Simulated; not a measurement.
# LaCoO3, a composed functional: a self-consistent calculation at fixed positions

Program: an electronic-structure code (development build), plane waves with its own PAW datasets. The cell matches entry 4124852 of the Crystallography Open Database, at 1.040 times its volume per atom.

## Input

Lengths are in Å, energies in eV and positions fractional. Keys for the starting density, mixing and convergence are left out.

```yaml
crystal:
  lattice:
    - [3.869665, 0.0, 0.0]
    - [0.0, 3.869665, 0.0]
    - [0.0, 0.0, 3.869665]
  atoms:
    - { symbol: La, position: [0.0, 0.0, 0.0], spin: 0.0 }
    - { symbol: Co, position: [0.5, 0.5, 0.5], spin: 3.0 }
    - { symbol: O, position: [0.5, 0.5, 0.0], spin: 0.0 }
    - { symbol: O, position: [0.0, 0.5, 0.5], spin: 0.0 }
    - { symbol: O, position: [0.5, 0.0, 0.5], spin: 0.0 }
kpoints:
  mp_grid: { grid: [5, 5, 5], shift: [0, 0, 0] }
magnetization:
  spin_polarized: true
scf:
  occupations: { method: fermi_dirac }
hamiltonian:
  pseudopotentials: { kind: paw }
  xc: { exchange: pbe, correlation: pbe, exx: { coeff: 0.117 } }
basis:
  ecutwfc: 420
```

## Result

- Free energy: -13082.6858 eV per cell, -2616.5372 eV per atom (its zero depends on the PAW datasets)
- Energy extrapolated to zero smearing: -13082.6852 eV per cell
- Valence electrons: 46
- k-points at the start of the run: 10
- Spin: collinear, with every site's spin moment under 0.01 μB

Electrons near each atom are the smooth valence density's integral over a sphere (radii in Å: La 1.40, Co 1.39, O 0.95). The spheres may overlap, only waves up to 11 Å⁻¹ are summed, and the values aren't ionic charges.

| Atom | Electrons |
|---|---|
| La 1 | 7.99 |
| Co 2 | 17.59 |
| O 3 | 5.71 |
| O 4 | 5.71 |
| O 5 | 5.71 |

Long-wave Fourier components of the smooth valence density, as its integral over the cell times exp(-iG·r), in electrons:

| h k l | d, Å | Re | Im |
|---|---|---|---|
| 0 0 1 | 3.870 | -13.2 | 0.00 |
| 0 1 0 | 3.870 | -13.2 | 0.00 |
| 1 0 0 | 3.870 | -13.2 | 0.00 |
| 0 1 1 | 2.736 | 10.9 | 0.00 |
| 0 1 -1 | 2.736 | 10.9 | 0.00 |
| 1 0 1 | 2.736 | 10.9 | 0.00 |
| 1 0 -1 | 2.736 | 10.9 | 0.00 |
| 1 1 0 | 2.736 | 10.9 | 0.00 |
| 1 -1 0 | 2.736 | 10.9 | 0.00 |
| 1 1 1 | 2.234 | 2.12 | 0.00 |
| 1 1 -1 | 2.234 | 2.12 | 0.00 |
| 1 -1 1 | 2.234 | 2.12 | 0.00 |
| 1 -1 -1 | 2.234 | 2.13 | 0.00 |
| 0 0 2 | 1.935 | 19.0 | 0.00 |

This state isn't known to be the ground state.
